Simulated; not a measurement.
# Ni5Cl2W, PBE: a self-consistent calculation at fixed positions

Program: an electronic-structure code (development build), plane waves with its own PAW datasets. The cell is a stack of two films. It was generated, and needn't be a real material.

## Input

Lengths are in Å, energies in eV and positions fractional. Keys for the starting density, mixing and convergence are left out.

```yaml
crystal:
  lattice:
    - [4.048936, -0.03731, 0.007312]
    - [-1.641242, 3.251002, -0.021214]
    - [0.018954, -0.059667, 10.447248]
  atoms:
    - { symbol: Ni, position: [0.136239, 0.547553, 0.239118] }
    - { symbol: Cl, position: [0.826623, 0.897863, 0.126699] }
    - { symbol: Cl, position: [0.499277, 0.236869, 0.358737] }
    - { symbol: Ni, position: [0.096342, 0.188014, 0.65333] }
    - { symbol: Ni, position: [0.283302, 0.296101, 0.924396] }
    - { symbol: Ni, position: [0.89321, 0.574121, 0.825586] }
    - { symbol: Ni, position: [0.698219, 0.472166, 0.561746] }
    - { symbol: W, position: [0.487261, 0.893432, 0.742512] }
kpoints:
  mp_grid: { grid: [5, 6, 2], shift: [0.0, 0.5, 0.5] }
magnetization:
  spin_polarized: false
scf:
  occupations: { method: fermi_dirac }
  lower_state_search: "off"
hamiltonian:
  pseudopotentials: { kind: paw }
  xc: pbe
basis:
  ecutwfc: 420
```

## Result

- Free energy: -41739.7807 eV per cell, -5217.4726 eV per atom (its zero depends on the PAW datasets)
- Energy extrapolated to zero smearing: -41739.6006 eV per cell
- Valence electrons: 118
- k-points at the start of the run: 30
- Spin: not polarised

Electrons near each atom are the smooth valence density's integral over a sphere (radii in Å: Ni 1.38, Cl 1.28, W 1.40). The spheres may overlap, only waves up to 11 Å⁻¹ are summed, and the values aren't ionic charges.

| Atom | Electrons |
|---|---|
| Ni 1 | 17.15 |
| Cl 2 | 6.17 |
| Cl 3 | 6.21 |
| Ni 4 | 18.01 |
| Ni 5 | 17.34 |
| Ni 6 | 18.04 |
| Ni 7 | 17.56 |
| W 8 | 12.51 |

Long-wave Fourier components of the smooth valence density, as its integral over the cell times exp(-iG·r), in electrons:

| h k l | d, Å | Re | Im |
|---|---|---|---|
| 0 0 1 | 10.447 | -1.60 | 30.5 |
| 0 0 2 | 5.223 | -22.4 | -3.54 |
| 1 0 0 | 3.598 | 14.4 | -7.59 |
| 0 0 3 | 3.482 | -5.07 | 30.1 |
| 1 0 -1 | 3.404 | 12.4 | -15.2 |
| 1 0 1 | 3.400 | -2.56 | -13.6 |
| 1 -1 0 | 3.263 | 6.68 | -8.22 |
| 0 1 0 | 3.236 | -28.9 | -15.1 |
| 1 -1 1 | 3.123 | 14.1 | 22.0 |
| 1 -1 -1 | 3.106 | -8.07 | -7.49 |
| 0 1 -1 | 3.101 | -9.03 | 1.41 |
| 0 1 1 | 3.081 | 11.2 | 7.50 |
| 1 0 -2 | 2.966 | -23.2 | 16.4 |
| 1 0 2 | 2.960 | -8.44 | 3.31 |

This state isn't known to be the ground state.
